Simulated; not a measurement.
# S4Sb4I4, a composed functional: a self-consistent calculation at fixed positions

Program: an electronic-structure code (development build), plane waves with its own PAW datasets. The cell matches entry 1535787 of the Crystallography Open Database, at 0.989 times its volume per atom.

## Input

Lengths are in Å, energies in eV and positions fractional. Keys for the starting density, mixing and convergence are left out.

```yaml
crystal:
  lattice:
    - [8.458485, 0.0, 0.0]
    - [0.0, 10.062509, 0.0]
    - [0.0, 0.0, 4.144558]
  atoms:
    - { symbol: S, position: [0.835, 0.06, 0.25] }
    - { symbol: S, position: [0.165, 0.94, 0.75] }
    - { symbol: S, position: [0.335, 0.44, 0.25] }
    - { symbol: S, position: [0.665, 0.56, 0.75] }
    - { symbol: Sb, position: [0.118, 0.13, 0.25] }
    - { symbol: Sb, position: [0.882, 0.87, 0.75] }
    - { symbol: Sb, position: [0.618, 0.37, 0.25] }
    - { symbol: Sb, position: [0.382, 0.63, 0.75] }
    - { symbol: I, position: [0.515, 0.825, 0.25] }
    - { symbol: I, position: [0.485, 0.175, 0.75] }
    - { symbol: I, position: [0.015, 0.675, 0.25] }
    - { symbol: I, position: [0.985, 0.325, 0.75] }
kpoints:
  mp_grid: { grid: [2, 2, 4], shift: [0.0, 0.5, 0.0] }
magnetization:
  spin_polarized: false
scf:
  occupations: { method: methfessel_paxton, width: 0.0219 }
  lower_state_search: "off"
hamiltonian:
  pseudopotentials: { kind: paw }
  xc: { exchange: r2scan, correlation: pbesol }
basis:
  ecutwfc: 500
```

## Result

- Free energy: -59822.7742 eV per cell, -4985.2312 eV per atom (its zero depends on the PAW datasets)
- Energy extrapolated to zero smearing: -59822.7742 eV per cell
- Valence electrons: 152
- k-points at the start of the run: 6
- Spin: not polarised

Electrons near each atom are the smooth valence density's integral over a sphere (radii in Å: S 1.32, Sb 1.40, I 1.40). The spheres may overlap, only waves up to 11 Å⁻¹ are summed, and the values aren't ionic charges.

| Atom | Electrons |
|---|---|
| S 1 | 5.26 |
| S 2 | 5.26 |
| S 3 | 5.26 |
| S 4 | 5.26 |
| Sb 5 | 12.80 |
| Sb 6 | 12.80 |
| Sb 7 | 12.80 |
| Sb 8 | 12.80 |
| I 9 | 15.10 |
| I 10 | 15.10 |
| I 11 | 15.10 |
| I 12 | 15.10 |

Long-wave Fourier components of the smooth valence density, as its integral over the cell times exp(-iG·r), in electrons:

| h k l | d, Å | Re | Im |
|---|---|---|---|
| 1 1 0 | 6.475 | 8.57 | 0.00 |
| 1 -1 0 | 6.475 | 8.57 | 0.00 |
| 0 2 0 | 5.031 | -22.5 | 0.00 |
| 1 2 0 | 4.324 | -24.1 | 0.00 |
| 1 -2 0 | 4.324 | 24.1 | 0.00 |
| 2 0 0 | 4.229 | 46.2 | 0.00 |
| 2 1 0 | 3.899 | -17.5 | 0.00 |
| 2 -1 0 | 3.899 | 17.5 | 0.00 |
| 0 1 1 | 3.832 | 7.58 | 0.00 |
| 0 1 -1 | 3.832 | -7.58 | 0.00 |
| 1 1 1 | 3.491 | -5.76 | 0.00 |
| 1 1 -1 | 3.491 | 5.76 | 0.00 |
| 1 -1 1 | 3.491 | -5.76 | 0.00 |
| 1 -1 -1 | 3.491 | 5.76 | 0.00 |

This state isn't known to be the ground state.
